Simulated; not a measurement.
# S4Cs2Fe2, r2SCAN: a self-consistent calculation at fixed positions

Program: an electronic-structure code (development build), plane waves with its own PAW datasets. The cell is strained, with displaced atoms. It was generated, and needn't be a real material.

## Input

Lengths are in Å, energies in eV and positions fractional. Keys for the starting density, mixing and convergence are left out.

```yaml
crystal:
  lattice:
    - [-0.020082, 0.049823, 5.33792]
    - [7.122404, -0.066722, -0.026418]
    - [3.51547, 5.86907, -2.627382]
  atoms:
    - { symbol: S, position: [0.997263, 0.255898, 0.004708] }
    - { symbol: S, position: [0.96867, 0.74506, 0.984023] }
    - { symbol: Cs, position: [0.308976, 0.68543, 0.645643] }
    - { symbol: Cs, position: [0.68188, 0.304479, 0.324261] }
    - { symbol: Fe, position: [0.213297, 0.99851, 0.974393] }
    - { symbol: Fe, position: [0.762624, 0.0022, 0.967494] }
    - { symbol: S, position: [0.658793, 0.843285, 0.317376] }
    - { symbol: S, position: [0.385486, 0.163458, 0.718707] }
kpoints:
  mp_grid: { grid: [4, 3, 3], shift: [0.5, 0.5, 0.5] }
magnetization:
  spin_polarized: false
scf:
  occupations: { method: gaussian, width: 0.0881 }
  lower_state_search: "off"
hamiltonian:
  pseudopotentials: { kind: paw }
  xc: r2scan
basis:
  ecutwfc: 500
```

## Result

- Free energy: -23971.2911 eV per cell, -2996.4114 eV per atom (its zero depends on the PAW datasets)
- Energy extrapolated to zero smearing: -23971.2731 eV per cell
- Valence electrons: 74
- k-points at the start of the run: 18
- Spin: not polarised

Electrons near each atom are the smooth valence density's integral over a sphere (radii in Å: S 1.32, Cs 1.40, Fe 1.40). The spheres may overlap, only waves up to 11 Å⁻¹ are summed, and the values aren't ionic charges.

| Atom | Electrons |
|---|---|
| S 1 | 5.29 |
| S 2 | 5.44 |
| Cs 3 | 6.69 |
| Cs 4 | 6.69 |
| Fe 5 | 15.87 |
| Fe 6 | 16.30 |
| S 7 | 5.20 |
| S 8 | 5.52 |

Long-wave Fourier components of the smooth valence density, as the integral over the cell of the density times exp(-iG·r), in electrons:

| h k l | d, Å | Re | Im |
|---|---|---|---|
| 0 1 0 | 6.155 | 29.3 | -0.31 |
| 0 1 1 | 6.054 | 26.2 | 3.18 |
| 0 0 1 | 5.926 | 28.3 | 5.21 |
| 1 0 0 | 4.900 | 2.90 | 2.07 |
| 1 0 -1 | 4.833 | 2.61 | 0.53 |
| 1 -1 -1 | 4.286 | 5.89 | -1.28 |
| 1 1 0 | 4.256 | 5.48 | 2.00 |
| 0 2 1 | 3.561 | 31.8 | 4.45 |
| 1 -1 0 | 3.517 | 0.23 | 0.17 |
| 0 1 -1 | 3.482 | 25.6 | -5.62 |
| 1 1 1 | 3.463 | -0.59 | -0.13 |
| 1 1 -1 | 3.451 | 2.86 | -0.55 |
| 1 -1 -2 | 3.430 | 3.62 | -0.67 |
| 0 1 2 | 3.428 | 23.3 | 11.7 |

This state isn't known to be the ground state. Spin polarisation was switched off, and a magnetic state may lie much lower.
